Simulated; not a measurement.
# Si2SrNi2, PBE: a self-consistent calculation at fixed positions

Program: an electronic-structure code (development build), plane waves with its own PAW datasets. The cell is a known structure type with other elements put in, then strained and with its atoms displaced. It was generated, and needn't be a real material.

## Input

Lengths are in Å, energies in eV and positions fractional. Keys for the starting density, mixing and convergence are left out.

```yaml
crystal:
  lattice:
    - [-2.8e-05, 4.11427, 0.000606]
    - [4.104709, -2.8e-05, 0.000188]
    - [2.052107, 2.056371, -5.094177]
  atoms:
    - { symbol: Si, position: [0.405039, 0.378221, 0.236657] }
    - { symbol: Si, position: [0.596586, 0.612752, 0.752684] }
    - { symbol: Sr, position: [0.005783, 0.985664, 0.003338] }
    - { symbol: Ni, position: [0.750958, 0.252061, 0.519564] }
    - { symbol: Ni, position: [0.230247, 0.769596, 0.518949] }
kpoints:
  mp_grid: { grid: [5, 5, 4], shift: [0.0, 0.0, 0.0] }
magnetization:
  spin_polarized: false
scf:
  occupations: { method: fermi_dirac }
  lower_state_search: "off"
hamiltonian:
  pseudopotentials: { kind: paw }
  xc: pbe
basis:
  ecutwfc: 420
```

## Result

- Free energy: -16497.5968 eV per cell, -3299.5194 eV per atom (its zero depends on the PAW datasets)
- Energy extrapolated to zero smearing: -16497.5331 eV per cell
- Valence electrons: 54
- k-points at the start of the run: 51
- Spin: not polarised

Electrons near each atom are the smooth valence density's integral over a sphere (radii in Å: Si 1.40, Sr 1.40, Ni 1.38). The spheres may overlap, only waves up to 11 Å⁻¹ are summed, and the values aren't ionic charges.

| Atom | Electrons |
|---|---|
| Si 1 | 3.38 |
| Si 2 | 3.56 |
| Sr 3 | 8.18 |
| Ni 4 | 17.65 |
| Ni 5 | 17.65 |

Long-wave Fourier components of the smooth valence density, as its integral over the cell times exp(-iG·r), in electrons:

| h k l | d, Å | Re | Im |
|---|---|---|---|
| 0 0 1 | 5.095 | -24.6 | 3.78 |
| 1 0 0 | 3.815 | 4.88 | -0.09 |
| 1 0 1 | 3.815 | 1.74 | -0.29 |
| 0 1 0 | 3.808 | 4.88 | 0.35 |
| 0 1 1 | 3.807 | 1.79 | 0.55 |
| 1 -1 0 | 2.906 | -20.1 | -4.02 |
| 1 1 1 | 2.906 | -20.2 | 3.76 |
| 1 0 -1 | 2.620 | 2.96 | -0.36 |
| 1 0 2 | 2.619 | 6.55 | -0.56 |
| 0 1 -1 | 2.617 | 3.20 | 0.38 |
| 0 1 2 | 2.617 | 5.94 | -0.11 |
| 0 0 2 | 2.547 | 26.6 | -6.21 |
| 1 1 0 | 2.524 | 28.6 | -0.05 |
| 1 -1 -1 | 2.524 | 27.6 | 5.66 |

This state isn't known to be the ground state.
